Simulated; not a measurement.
# Ag2ErIn, a composed functional: a self-consistent calculation at fixed positions

Program: an electronic-structure code (development build), plane waves with its own PAW datasets. The cell is strained, with displaced atoms. It was generated, and needn't be a real material.

## Input

Lengths are in Å, energies in eV and positions fractional. Keys for the starting density, mixing and convergence are left out.

```yaml
crystal:
  lattice:
    - [-0.012955, 3.401092, 3.420573]
    - [3.397049, 0.010468, 3.39715]
    - [3.404502, 3.385123, 0.003015]
  atoms:
    - { symbol: Ag, position: [0.213311, 0.250636, 0.268426] }
    - { symbol: Ag, position: [0.757911, 0.785398, 0.719848] }
    - { symbol: Er, position: [0.958727, 0.020813, 0.98472], spin: 3.0 }
    - { symbol: In, position: [0.495053, 0.524003, 0.523239] }
kpoints:
  mp_grid: { grid: [5, 5, 5], shift: [0.5, 0.0, 0.5] }
magnetization:
  spin_polarized: true
scf:
  occupations: { method: fermi_dirac, width: 0.0174 }
hamiltonian:
  pseudopotentials: { kind: paw }
  xc: { exchange: rpbe, correlation: lda }
basis:
  ecutwfc: 420
```

## Result

- Free energy: -33143.4940 eV per cell, -8285.8735 eV per atom (its zero depends on the PAW datasets)
- Energy extrapolated to zero smearing: -33143.4880 eV per cell
- Valence electrons: 73
- k-points at the start of the run: 63
- Spin: collinear
- Total spin moment of the cell: about 2.6 μB

Electrons near each atom are the smooth valence density's integral over a sphere (radii in Å: Ag 1.40, Er 1.40, In 1.40). The spheres may overlap, only waves up to 11 Å⁻¹ are summed, and the values aren't ionic charges. The spin moments are the program's own, from other spheres that don't overlap.

| Atom | Electrons | Spin moment, μB |
|---|---|---|
| Ag 1 | 18.26 | 0.01 |
| Ag 2 | 18.26 | 0.01 |
| Er 3 | 20.08 | 2.54 |
| In 4 | 11.63 | 0.01 |

Long-wave Fourier components of the smooth valence density, as its integral over the cell times exp(-iG·r), in electrons:

| h k l | d, Å | Re | Im |
|---|---|---|---|
| 1 0 0 | 3.947 | 11.1 | 4.42 |
| 1 1 1 | 3.927 | 4.56 | 6.16 |
| 0 0 1 | 3.922 | 3.04 | 2.80 |
| 0 1 0 | 3.911 | 10.7 | -1.16 |
| 1 1 0 | 3.407 | -2.81 | 1.62 |
| 0 1 1 | 3.407 | -3.75 | -0.91 |
| 1 0 1 | 3.388 | -4.29 | 0.99 |
| 1 0 -1 | 2.417 | 38.2 | 4.14 |
| 2 1 1 | 2.412 | 37.0 | 6.44 |
| 1 -1 0 | 2.404 | 37.7 | 9.97 |
| 1 2 1 | 2.402 | 38.0 | -3.30 |
| 1 1 2 | 2.401 | 37.9 | 2.51 |
| 0 1 -1 | 2.393 | 37.7 | -5.77 |
| 2 1 0 | 2.062 | -1.69 | 4.01 |

This state isn't known to be the ground state. An open f shell has many self-consistent states, and a run often ends in a higher one.
